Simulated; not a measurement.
# NiO2H2, PBE +U with spin-orbit coupling: a self-consistent calculation at fixed positions

Program: an electronic-structure code (development build), plane waves with its own PAW datasets. The cell is strained, with displaced atoms. It was generated, and needn't be a real material.

## Input

Lengths are in Å, energies in eV and positions fractional. Keys for the starting density, mixing and convergence are left out.

```yaml
crystal:
  lattice:
    - [3.15341, 0.08148, -0.051954]
    - [-1.506142, 2.744286, 0.061069]
    - [-0.076531, 0.059691, 4.846956]
  atoms:
    - { symbol: Ni, position: [0.991506, 0.9949, 0.995212], spin: 2, spin_axis: [0.99953, 0.02583, -0.01647] }
    - { symbol: O, position: [0.337085, 0.676574, 0.21924] }
    - { symbol: O, position: [0.684963, 0.359645, 0.795871] }
    - { symbol: H, position: [0.33649, 0.676461, 0.462827] }
    - { symbol: H, position: [0.687745, 0.32933, 0.547755] }
kpoints:
  mp_grid: { grid: [6, 6, 4], shift: [0.5, 0.5, 0.5] }
magnetization:
  noncollinear: true
  spin_orbit: true
scf:
  occupations: { method: fermi_dirac }
hamiltonian:
  pseudopotentials: { kind: paw_fr }
  xc: pbe
  hubbard:
    projectors: all-electron-ortho-atomic
    sites: [{ species: Ni, l: d, u_eff: 4.6 }]
basis:
  ecutwfc: 420
```

## Result

- Free energy: -7003.6104 eV per cell, -1400.7221 eV per atom (its zero depends on the PAW datasets)
- Energy extrapolated to zero smearing: -7003.6104 eV per cell
- Valence electrons: 32
- k-points at the start of the run: 144
- Spin: spinor wavefunctions
- Total spin moment of the cell: about (2.0, 0.1, 0.0) μB

Electrons near each atom are the smooth valence density's integral over a sphere (radii in Å: Ni 1.38, O 0.95, H 0.66). The spheres may overlap, only waves up to 11 Å⁻¹ are summed, and the values aren't ionic charges. The spin moments are the program's own, under a smooth weight round each atom that overlaps its neighbours', so an atom can show some of a neighbour's spin and they needn't add up to the total.

| Atom | Electrons | Spin moment (x, y, z), μB |
|---|---|---|
| Ni 1 | 17.49 | 1.68, 0.04, -0.03 |
| O 2 | 5.67 | 0.21, 0.01, 0.00 |
| O 3 | 5.68 | 0.24, 0.01, 0.00 |
| H 4 | 0.66 | 0.07, 0.00, 0.00 |
| H 5 | 0.62 | 0.06, 0.00, 0.00 |

Eigenvalues of the Hubbard occupation matrices (spin and orbital together):

- Ni 1 3d: 0.13 0.16 0.99 0.99 0.99 1.00 1.00 1.00 1.00 1.00

Long-wave Fourier components of the smooth valence density, as its integral over the cell times exp(-iG·r), in electrons:

| h k l | d, Å | Re | Im |
|---|---|---|---|
| 0 0 1 | 4.844 | 17.0 | 0.38 |
| 1 0 0 | 2.803 | 8.68 | 0.99 |
| 0 1 0 | 2.782 | 7.97 | 0.94 |
| 1 -1 0 | 2.682 | 8.15 | 0.12 |
| 1 0 -1 | 2.444 | 18.3 | 0.13 |
| 0 1 1 | 2.440 | 17.7 | -0.12 |
| 0 0 2 | 2.422 | 5.86 | 1.33 |
| 1 0 1 | 2.409 | 4.85 | 1.84 |
| 1 -1 -1 | 2.388 | 5.06 | -0.76 |
| 0 1 -1 | 2.385 | 5.08 | 0.48 |
| 1 -1 1 | 2.306 | 17.4 | 0.53 |
| 0 1 2 | 1.851 | 13.8 | 0.00 |
| 1 0 -2 | 1.848 | 13.7 | 0.04 |
| 1 -1 -2 | 1.835 | 9.95 | -0.35 |

This state isn't known to be the ground state.
